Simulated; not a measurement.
# Eu2F4H2, PBE: a self-consistent calculation at fixed positions

Program: an electronic-structure code (development build), plane waves with its own PAW datasets. The cell is a known structure type with other elements put in, at an estimated volume. It was generated, and needn't be a real material.

## Input

Lengths are in Å, energies in eV and positions fractional. Keys for the starting density, mixing and convergence are left out.

```yaml
crystal:
  lattice:
    - [5.56820979, -2.01181463, 3.20512472]
    - [1.28588999, -1.54721937, -3.20512472]
    - [-5.56820979, -2.01181463, 3.20512472]
  atoms:
    - { symbol: Eu, position: [0.0, 0.0, 0.0] }
    - { symbol: Eu, position: [0.5, 0.0, 0.5] }
    - { symbol: F, position: [0.4167, 0.1666, 0.1666] }
    - { symbol: F, position: [0.9167, 0.1666, 0.6666] }
    - { symbol: F, position: [0.0833, 0.8334, 0.3334] }
    - { symbol: F, position: [0.5833, 0.8334, 0.8334] }
    - { symbol: H, position: [0.0, 0.0, 0.5] }
    - { symbol: H, position: [0.5, 0.0, 0.0] }
kpoints:
  mp_grid: { grid: [3, 6, 4], shift: [0.0, 0.5, 0.0] }
magnetization:
  spin_polarized: true
scf:
  occupations: { method: fermi_dirac }
hamiltonian:
  pseudopotentials: { kind: paw }
  xc: pbe
basis:
  ecutwfc: 420
```

## Result

- Free energy: -20802.1361 eV per cell, -2600.2670 eV per atom (its zero depends on the PAW datasets)
- Energy extrapolated to zero smearing: -20802.0907 eV per cell
- Valence electrons: 64
- k-points at the start of the run: 36
- Spin: collinear
- Total spin moment of the cell: about 15.1 μB

Electrons near each atom are the smooth valence density's integral over a sphere (radii in Å: Eu 1.40, F 0.96, H 0.66). The spheres may overlap, only waves up to 11 Å⁻¹ are summed, and the values aren't ionic charges. The spin moments are the program's own, from other spheres that don't overlap.

| Atom | Electrons | Spin moment, μB |
|---|---|---|
| Eu 1 | 14.87 | 6.80 |
| Eu 2 | 14.87 | 6.80 |
| F 3 | 6.72 | 0.01 |
| F 4 | 6.72 | 0.01 |
| F 5 | 6.72 | 0.01 |
| F 6 | 6.72 | 0.01 |
| H 7 | 0.61 | 0.01 |
| H 8 | 0.61 | 0.01 |

Long-wave Fourier components of the smooth valence density, as its integral over the cell times exp(-iG·r), in electrons:

| h k l | d, Å | Re | Im |
|---|---|---|---|
| 1 0 -1 | 5.122 | 25.5 | 0.00 |
| 1 0 1 | 3.205 | 0.19 | 0.00 |
| 1 1 -1 | 3.205 | 0.18 | 0.00 |
| 1 -1 1 | 3.205 | 0.18 | 0.00 |
| 0 1 0 | 3.014 | 31.5 | 0.00 |
| 0 1 -2 | 3.014 | 31.5 | 0.00 |
| 2 0 0 | 3.014 | 31.5 | 0.00 |
| 2 0 -2 | 2.561 | -2.17 | 0.00 |
| 0 0 2 | 2.493 | 7.52 | 0.00 |
| 2 1 -2 | 2.493 | 7.51 | 0.00 |
| 2 -1 0 | 2.493 | 7.51 | 0.00 |
| 1 1 -3 | 2.242 | 29.3 | 0.00 |
| 1 -1 -1 | 2.242 | 29.3 | 0.00 |
| 3 0 -1 | 2.242 | 29.3 | 0.00 |

This state isn't known to be the ground state.
